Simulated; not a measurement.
# YC2Sb2, r2SCAN: a self-consistent calculation at fixed positions

Program: an electronic-structure code (development build), plane waves with its own PAW datasets. The cell is a known structure type with other elements put in, at an estimated volume. It was generated, and needn't be a real material.

## Input

Lengths are in Å, energies in eV and positions fractional. Keys for the starting density, mixing and convergence are left out.

```yaml
crystal:
  lattice:
    - [0.0, 4.30996, 0.0]
    - [4.30996, 0.0, 0.0]
    - [2.15498, 2.15498, -5.04993]
  atoms:
    - { symbol: "Y", position: [0.0, 0.0, 0.0] }
    - { symbol: C, position: [0.75, 0.25, 0.5] }
    - { symbol: C, position: [0.25, 0.75, 0.5] }
    - { symbol: Sb, position: [0.375, 0.375, 0.25] }
    - { symbol: Sb, position: [0.625, 0.625, 0.75] }
kpoints:
  mp_grid: { grid: [5, 5, 4], shift: [0.5, 0.5, 0.5] }
magnetization:
  spin_polarized: false
scf:
  occupations: { method: fermi_dirac }
  lower_state_search: "off"
hamiltonian:
  pseudopotentials: { kind: paw }
  xc: r2scan
basis:
  ecutwfc: 500
```

## Result

- Free energy: -17353.7611 eV per cell, -3470.7522 eV per atom (its zero depends on the PAW datasets)
- Energy extrapolated to zero smearing: -17353.7048 eV per cell
- Valence electrons: 49
- k-points at the start of the run: 30
- Spin: not polarised

Electrons near each atom are the smooth valence density's integral over a sphere (radii in Å: Y 1.40, C 1.06, Sb 1.40). The spheres may overlap, only waves up to 11 Å⁻¹ are summed, and the values aren't ionic charges.

| Atom | Electrons |
|---|---|
| Y 1 | 8.76 |
| C 2 | 3.36 |
| C 3 | 3.36 |
| Sb 4 | 13.24 |
| Sb 5 | 13.24 |

Long-wave Fourier components of the smooth valence density, as its integral over the cell times exp(-iG·r), in electrons:

| h k l | d, Å | Re | Im |
|---|---|---|---|
| 0 0 1 | 5.050 | 1.35 | 0.00 |
| 0 1 0 | 3.964 | -8.49 | 0.00 |
| 0 1 1 | 3.964 | -8.49 | 0.00 |
| 1 0 0 | 3.964 | -8.49 | 0.00 |
| 1 0 1 | 3.964 | -8.49 | 0.00 |
| 1 1 1 | 3.048 | 18.4 | 0.00 |
| 1 -1 0 | 3.048 | 18.4 | 0.00 |
| 0 1 2 | 2.653 | 15.6 | 0.00 |
| 0 1 -1 | 2.653 | 15.6 | 0.00 |
| 1 0 2 | 2.653 | 15.6 | 0.00 |
| 1 0 -1 | 2.653 | 15.6 | 0.00 |
| 1 1 0 | 2.609 | 8.24 | 0.00 |
| 1 1 2 | 2.609 | 8.24 | 0.00 |
| 1 -1 1 | 2.609 | 8.24 | 0.00 |

This state isn't known to be the ground state.
